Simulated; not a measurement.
# Er2Hg6, PBE +U: a self-consistent calculation at fixed positions

Program: an electronic-structure code (development build), plane waves with its own PAW datasets. The cell is a known structure type with other elements put in, then strained and with its atoms displaced. It was generated, and needn't be a real material.

## Input

Lengths are in Å, energies in eV and positions fractional. Keys for the starting density, mixing and convergence are left out.

```yaml
crystal:
  lattice:
    - [3.652073, 6.123847, -0.041858]
    - [-3.587604, 6.086626, 0.023633]
    - [-0.037167, -0.005972, 3.910601]
  atoms:
    - { symbol: Er, position: [0.330399, 0.367669, 0.200386], spin: 3.0 }
    - { symbol: Er, position: [0.683604, 0.658904, 0.789947], spin: 3.0 }
    - { symbol: Hg, position: [0.390897, 0.930866, 0.295371], spin: 0.0 }
    - { symbol: Hg, position: [0.105753, 0.289926, 0.773607], spin: 0.0 }
    - { symbol: Hg, position: [0.688627, 0.389628, 0.272203], spin: 0.0 }
    - { symbol: Hg, position: [0.590679, 0.124153, 0.726301], spin: 0.0 }
    - { symbol: Hg, position: [0.910107, 0.730458, 0.258602], spin: 0.0 }
    - { symbol: Hg, position: [0.292361, 0.63148, 0.762922], spin: 0.0 }
kpoints:
  mp_grid: { grid: [3, 3, 5], shift: [0.5, 0.0, 0.5] }
magnetization:
  spin_polarized: true
scf:
  occupations: { method: fermi_dirac, width: 0.0644 }
hamiltonian:
  pseudopotentials: { kind: paw }
  xc: pbe
  hubbard:
    projectors: all-electron-ortho-atomic
    sites: [{ species: Er, l: f, u_eff: 4.97 }]
basis:
  ecutwfc: 420
```

## Result

- Free energy: -107049.8510 eV per cell, -13381.2314 eV per atom (its zero depends on the PAW datasets)
- Energy extrapolated to zero smearing: -107049.8205 eV per cell
- Valence electrons: 164
- k-points at the start of the run: 23
- Spin: collinear
- Total spin moment of the cell: about 5.9 μB

Electrons near each atom are the smooth valence density's integral over a sphere (radii in Å: Er 1.40, Hg 1.40). The spheres may overlap, only waves up to 11 Å⁻¹ are summed, and the values aren't ionic charges. The spin moments are the program's own, from other spheres that don't overlap.

| Atom | Electrons | Spin moment, μB |
|---|---|---|
| Er 1 | 20.55 | 2.90 |
| Er 2 | 20.26 | 2.87 |
| Hg 3 | 18.76 | 0.00 |
| Hg 4 | 18.80 | 0.00 |
| Hg 5 | 18.86 | 0.00 |
| Hg 6 | 18.84 | 0.00 |
| Hg 7 | 18.77 | 0.00 |
| Hg 8 | 18.88 | 0.00 |

Long-wave Fourier components of the smooth valence density, as the integral over the cell of the density times exp(-iG·r), in electrons:

| h k l | d, Å | Re | Im |
|---|---|---|---|
| 1 0 0 | 6.255 | -28.4 | -3.03 |
| 0 1 0 | 6.198 | -27.2 | -0.90 |
| 1 1 0 | 6.105 | -22.4 | 6.18 |
| 0 0 1 | 3.910 | 3.50 | 0.62 |
| 1 -1 0 | 3.619 | 3.73 | -6.61 |
| 2 1 0 | 3.563 | 0.24 | -0.20 |
| 1 2 0 | 3.532 | -4.50 | -3.97 |
| 1 0 -1 | 3.342 | 3.09 | -4.23 |
| 0 1 1 | 3.329 | -10.3 | -2.12 |
| 1 1 -1 | 3.297 | -10.8 | 4.96 |
| 1 0 1 | 3.290 | 1.28 | -3.27 |
| 1 1 1 | 3.288 | 4.22 | -0.23 |
| 0 1 -1 | 3.286 | -9.24 | -0.16 |
| 2 0 0 | 3.127 | -21.5 | -0.77 |

This state isn't known to be the ground state. An open f shell has many self-consistent states, and a run often ends in a higher one.
